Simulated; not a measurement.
# Sb2Cd4Cl4O6, PBE: a self-consistent calculation at fixed positions

Program: an electronic-structure code (development build), plane waves with its own PAW datasets. The cell is a known structure type with other elements put in, then strained and with its atoms displaced. It was generated, and needn't be a real material.

## Input

Lengths are in Å, energies in eV and positions fractional. Keys for the starting density, mixing and convergence are left out.

```yaml
crystal:
  lattice:
    - [6.44535, 0.053587, 0.025723]
    - [0.893331, 6.511208, -0.067171]
    - [2.978657, 2.588971, 7.123119]
  atoms:
    - { symbol: Sb, position: [0.230023, 0.240354, 0.76475] }
    - { symbol: Sb, position: [0.771145, 0.770295, 0.244228] }
    - { symbol: Cd, position: [0.719765, 0.570033, 0.725604] }
    - { symbol: Cd, position: [0.28468, 0.440323, 0.267156] }
    - { symbol: Cd, position: [0.27817, 0.823613, 0.533529] }
    - { symbol: Cd, position: [0.717164, 0.185002, 0.453694] }
    - { symbol: Cl, position: [0.1461, 0.064199, 0.251336] }
    - { symbol: Cl, position: [0.853045, 0.927037, 0.746485] }
    - { symbol: Cl, position: [0.686609, 0.301636, 0.098296] }
    - { symbol: Cl, position: [0.296425, 0.703643, 0.922123] }
    - { symbol: O, position: [0.509506, 0.328371, 0.70858] }
    - { symbol: O, position: [0.491807, 0.65284, 0.302111] }
    - { symbol: O, position: [0.331948, 0.168857, 0.529994] }
    - { symbol: O, position: [0.669887, 0.824854, 0.473275] }
    - { symbol: O, position: [0.088281, 0.498587, 0.649892] }
    - { symbol: O, position: [0.902663, 0.507348, 0.362126] }
kpoints:
  mp_grid: { grid: [3, 3, 3], shift: [0.0, 0.0, 0.0] }
magnetization:
  spin_polarized: false
scf:
  occupations: { method: cold, width: 0.0731 }
  lower_state_search: "off"
hamiltonian:
  pseudopotentials: { kind: paw }
  xc: pbe
basis:
  ecutwfc: 420
```

## Result

- Free energy: -53709.9810 eV per cell, -3356.8738 eV per atom (its zero depends on the PAW datasets)
- Energy extrapolated to zero smearing: -53709.9828 eV per cell
- Valence electrons: 174
- k-points at the start of the run: 14
- Spin: not polarised

Electrons near each atom are the smooth valence density's integral over a sphere (radii in Å: Sb 1.40, Cd 1.40, Cl 1.28, O 0.95). The spheres may overlap, only waves up to 11 Å⁻¹ are summed, and the values aren't ionic charges.

| Atom | Electrons |
|---|---|
| Sb 1 | 13.74 |
| Sb 2 | 13.76 |
| Cd 3 | 18.58 |
| Cd 4 | 18.59 |
| Cd 5 | 18.57 |
| Cd 6 | 18.56 |
| Cl 7 | 6.19 |
| Cl 8 | 6.19 |
| Cl 9 | 6.19 |
| Cl 10 | 6.18 |
| O 11 | 5.70 |
| O 12 | 5.67 |
| O 13 | 5.65 |
| O 14 | 5.73 |
| O 15 | 5.66 |
| O 16 | 5.66 |

Long-wave Fourier components of the smooth valence density, as its integral over the cell times exp(-iG·r), in electrons:

| h k l | d, Å | Re | Im |
|---|---|---|---|
| 0 0 1 | 7.139 | -49.9 | -1.77 |
| 0 1 0 | 6.142 | -19.9 | 0.92 |
| 1 0 0 | 5.983 | -14.9 | 0.15 |
| 0 1 1 | 5.668 | -6.35 | -1.28 |
| 1 0 1 | 5.650 | 8.36 | -0.57 |
| 1 1 1 | 4.874 | 16.0 | -2.48 |
| 1 1 0 | 4.315 | -3.13 | 1.32 |
| 1 -1 0 | 4.257 | 12.1 | -1.94 |
| 0 1 -1 | 4.044 | -11.5 | -0.91 |
| 1 0 -1 | 3.959 | 5.73 | -3.04 |
| 1 1 2 | 3.787 | 31.8 | -1.91 |
| 1 -1 1 | 3.687 | 43.3 | 2.87 |
| 1 0 2 | 3.677 | -11.1 | -2.02 |
| 0 1 2 | 3.652 | 41.0 | 2.34 |

This state isn't known to be the ground state.
